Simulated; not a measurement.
# BaCu2As2, r2SCAN: a self-consistent calculation at fixed positions

Program: an electronic-structure code (development build), plane waves with its own PAW datasets. The cell is a known structure type with other elements put in, at an estimated volume. It was generated, and needn't be a real material.

## Input

Lengths are in Å, energies in eV and positions fractional. Keys for the starting density, mixing and convergence are left out.

```yaml
crystal:
  lattice:
    - [0.0, 4.484849, 0.0]
    - [4.484849, 0.0, 0.0]
    - [2.242425, 2.242425, -5.294705]
  atoms:
    - { symbol: Ba, position: [0.0, 0.0, 0.0] }
    - { symbol: Cu, position: [0.75, 0.25, 0.5] }
    - { symbol: Cu, position: [0.25, 0.75, 0.5] }
    - { symbol: As, position: [0.3842, 0.3842, 0.2316] }
    - { symbol: As, position: [0.6158, 0.6158, 0.7684] }
kpoints:
  mp_grid: { grid: [4, 4, 4], shift: [0.0, 0.0, 0.5] }
magnetization:
  spin_polarized: false
scf:
  occupations: { method: fermi_dirac }
  lower_state_search: "off"
hamiltonian:
  pseudopotentials: { kind: paw }
  xc: r2scan
basis:
  ecutwfc: 500
```

## Result

- Free energy: -28958.6877 eV per cell, -5791.7375 eV per atom (its zero depends on the PAW datasets)
- Energy extrapolated to zero smearing: -28958.6656 eV per cell
- Valence electrons: 78
- k-points at the start of the run: 11
- Spin: not polarised

Electrons near each atom are the smooth valence density's integral over a sphere (radii in Å: Ba 1.40, Cu 1.40, As 1.40). The spheres may overlap, only waves up to 11 Å⁻¹ are summed, and the values aren't ionic charges.

| Atom | Electrons |
|---|---|
| Ba 1 | 7.32 |
| Cu 2 | 18.39 |
| Cu 3 | 18.39 |
| As 4 | 14.16 |
| As 5 | 14.16 |

Long-wave Fourier components of the smooth valence density, as its integral over the cell times exp(-iG·r), in electrons:

| h k l | d, Å | Re | Im |
|---|---|---|---|
| 0 0 1 | 5.295 | -24.8 | 0.00 |
| 0 1 0 | 4.130 | -12.5 | 0.00 |
| 0 1 1 | 4.130 | -12.5 | 0.00 |
| 1 0 1 | 4.130 | -12.5 | 0.00 |
| 1 0 0 | 4.130 | -12.5 | 0.00 |
| 1 1 1 | 3.171 | -5.39 | 0.00 |
| 1 -1 0 | 3.171 | -5.39 | 0.00 |
| 0 1 -1 | 2.774 | 13.9 | 0.00 |
| 1 0 2 | 2.774 | 13.9 | 0.00 |
| 0 1 2 | 2.774 | 13.9 | 0.00 |
| 1 0 -1 | 2.774 | 13.9 | 0.00 |
| 1 -1 1 | 2.721 | 32.8 | 0.00 |
| 1 1 0 | 2.721 | 32.8 | 0.00 |
| 1 1 2 | 2.721 | 32.8 | 0.00 |

This state isn't known to be the ground state.
